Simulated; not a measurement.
# TbB6, PBE: a self-consistent calculation at fixed positions

Program: an electronic-structure code (development build), plane waves with its own PAW datasets. The cell is a known structure type with other elements put in, then strained and with its atoms displaced. It was generated, and needn't be a real material.

## Input

Lengths are in Å, energies in eV and positions fractional. Keys for the starting density, mixing and convergence are left out.

```yaml
crystal:
  lattice:
    - [4.176365, 0.020047, -0.009234]
    - [0.020047, 4.11257, 0.073299]
    - [-0.009234, 0.073299, 4.132007]
  atoms:
    - { symbol: Tb, position: [0.495982, 0.548392, 0.489276] }
    - { symbol: B, position: [0.980894, 0.965376, 0.270247] }
    - { symbol: B, position: [0.014094, 0.005401, 0.681517] }
    - { symbol: B, position: [0.303856, 0.950213, 0.023352] }
    - { symbol: B, position: [0.684498, 0.012743, 0.008747] }
    - { symbol: B, position: [0.010419, 0.272202, 0.984214] }
    - { symbol: B, position: [0.993079, 0.677664, 0.015668] }
kpoints:
  mp_grid: { grid: [4, 5, 4], shift: [0.5, 0.0, 0.5] }
magnetization:
  spin_polarized: false
scf:
  occupations: { method: fermi_dirac }
  lower_state_search: "off"
hamiltonian:
  pseudopotentials: { kind: paw }
  xc: pbe
basis:
  ecutwfc: 420
```

## Result

- Free energy: -10876.5414 eV per cell, -1553.7916 eV per atom (its zero depends on the PAW datasets)
- Energy extrapolated to zero smearing: -10876.1282 eV per cell
- Valence electrons: 37
- k-points at the start of the run: 40
- Spin: not polarised

Electrons near each atom are the smooth valence density's integral over a sphere (radii in Å: Tb 1.40, B 1.15). The spheres may overlap, only waves up to 11 Å⁻¹ are summed, and the values aren't ionic charges.

| Atom | Electrons |
|---|---|
| Tb 1 | 16.82 |
| B 2 | 3.88 |
| B 3 | 3.30 |
| B 4 | 3.62 |
| B 5 | 3.53 |
| B 6 | 3.62 |
| B 7 | 3.57 |

Long-wave Fourier components of the smooth valence density, as the integral over the cell of the density times exp(-iG·r), in electrons:

| h k l | d, Å | Re | Im |
|---|---|---|---|
| 1 0 0 | 4.176 | -7.53 | -0.40 |
| 0 0 1 | 4.130 | -7.16 | -1.57 |
| 0 1 0 | 4.111 | -6.72 | 4.94 |
| 0 1 1 | 2.967 | 13.0 | -2.96 |
| 1 1 0 | 2.944 | 12.2 | -3.13 |
| 1 0 -1 | 2.943 | 12.3 | -0.48 |
| 1 0 1 | 2.930 | 12.5 | 0.96 |
| 1 -1 0 | 2.915 | 11.4 | 3.76 |
| 0 1 -1 | 2.863 | 10.9 | -3.57 |
| 1 1 1 | 2.423 | -10.5 | 1.83 |
| 1 -1 -1 | 2.414 | -11.1 | -2.29 |
| 1 1 -1 | 2.373 | -10.9 | 3.09 |
| 1 -1 1 | 2.350 | -10.9 | -3.42 |
| 2 0 0 | 2.088 | 9.82 | 0.38 |

This state isn't known to be the ground state. Spin polarisation was switched off, and a magnetic state may lie much lower.
